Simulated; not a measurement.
# YV2O8K3, a composed functional: a self-consistent calculation at fixed positions

Program: an electronic-structure code (development build), plane waves with its own PAW datasets. The cell is strained, with displaced atoms. It was generated, and needn't be a real material.

## Input

Lengths are in Å, energies in eV and positions fractional. Keys for the starting density, mixing and convergence are left out.

```yaml
crystal:
  lattice:
    - [6.172907, 0.002951, -0.106618]
    - [-3.083898, 5.245642, -0.196913]
    - [-0.138131, -0.374332, 7.852728]
  atoms:
    - { symbol: "Y", position: [0.990677, 0.006983, 0.504778] }
    - { symbol: V, position: [0.679032, 0.347192, 0.754705] }
    - { symbol: V, position: [0.345001, 0.668408, 0.250437] }
    - { symbol: O, position: [0.663821, 0.365556, 0.965446] }
    - { symbol: O, position: [0.324867, 0.643798, 0.03061] }
    - { symbol: O, position: [0.328309, 0.188446, 0.686375] }
    - { symbol: O, position: [0.838882, 0.172111, 0.658686] }
    - { symbol: O, position: [0.8212, 0.653705, 0.652476] }
    - { symbol: O, position: [0.178349, 0.354831, 0.336807] }
    - { symbol: O, position: [0.159622, 0.829141, 0.346744] }
    - { symbol: O, position: [0.676627, 0.849105, 0.329775] }
    - { symbol: K, position: [0.667301, 0.32364, 0.29474] }
    - { symbol: K, position: [0.336888, 0.677433, 0.717543] }
    - { symbol: K, position: [0.00956, 0.9859, 0.00982] }
kpoints:
  mp_grid: { grid: [4, 4, 3], shift: [0.5, 0.0, 0.5] }
magnetization:
  spin_polarized: false
scf:
  occupations: { method: cold, width: 0.0513 }
  lower_state_search: "off"
hamiltonian:
  pseudopotentials: { kind: paw }
  xc:
    exchange: { pbe: { weight: 1.0, kappa: 0.489, mu: 0.1201 } }
    correlation: lda
basis:
  ecutwfc: 420
```

## Result

- Free energy: -18769.7998 eV per cell, -1340.7000 eV per atom (its zero depends on the PAW datasets)
- Energy extrapolated to zero smearing: -18769.7998 eV per cell
- Valence electrons: 112
- k-points at the start of the run: 24
- Spin: not polarised

Electrons near each atom are the smooth valence density's integral over a sphere (radii in Å: Y 1.40, V 1.40, O 0.95, K 1.40). The spheres may overlap, only waves up to 11 Å⁻¹ are summed, and the values aren't ionic charges.

| Atom | Electrons |
|---|---|
| Y 1 | 9.26 |
| V 2 | 13.54 |
| V 3 | 13.46 |
| O 4 | 5.66 |
| O 5 | 5.62 |
| O 6 | 5.61 |
| O 7 | 5.66 |
| O 8 | 5.61 |
| O 9 | 5.61 |
| O 10 | 5.59 |
| O 11 | 5.70 |
| K 12 | 7.83 |
| K 13 | 7.84 |
| K 14 | 7.78 |

Long-wave Fourier components of the smooth valence density, as its integral over the cell times exp(-iG·r), in electrons:

| h k l | d, Å | Re | Im |
|---|---|---|---|
| 0 0 1 | 7.822 | -11.7 | 0.24 |
| 1 -1 0 | 5.318 | -0.73 | 0.58 |
| 1 0 0 | 5.311 | -2.32 | 0.80 |
| 0 1 0 | 5.229 | -5.63 | 0.59 |
| 1 0 -1 | 4.563 | 7.41 | -2.29 |
| 0 1 -1 | 4.552 | -24.7 | 2.42 |
| 1 -1 1 | 4.436 | 11.8 | -1.63 |
| 1 -1 -1 | 4.361 | -22.4 | -2.59 |
| 1 0 1 | 4.242 | -23.1 | -1.37 |
| 0 1 1 | 4.168 | 8.27 | -1.04 |
| 0 0 2 | 3.911 | -22.1 | 1.01 |
| 0 1 -2 | 3.286 | 16.0 | 2.11 |
| 1 0 -2 | 3.274 | 18.8 | 2.31 |
| 1 -1 2 | 3.179 | 19.3 | -3.56 |

This state isn't known to be the ground state.
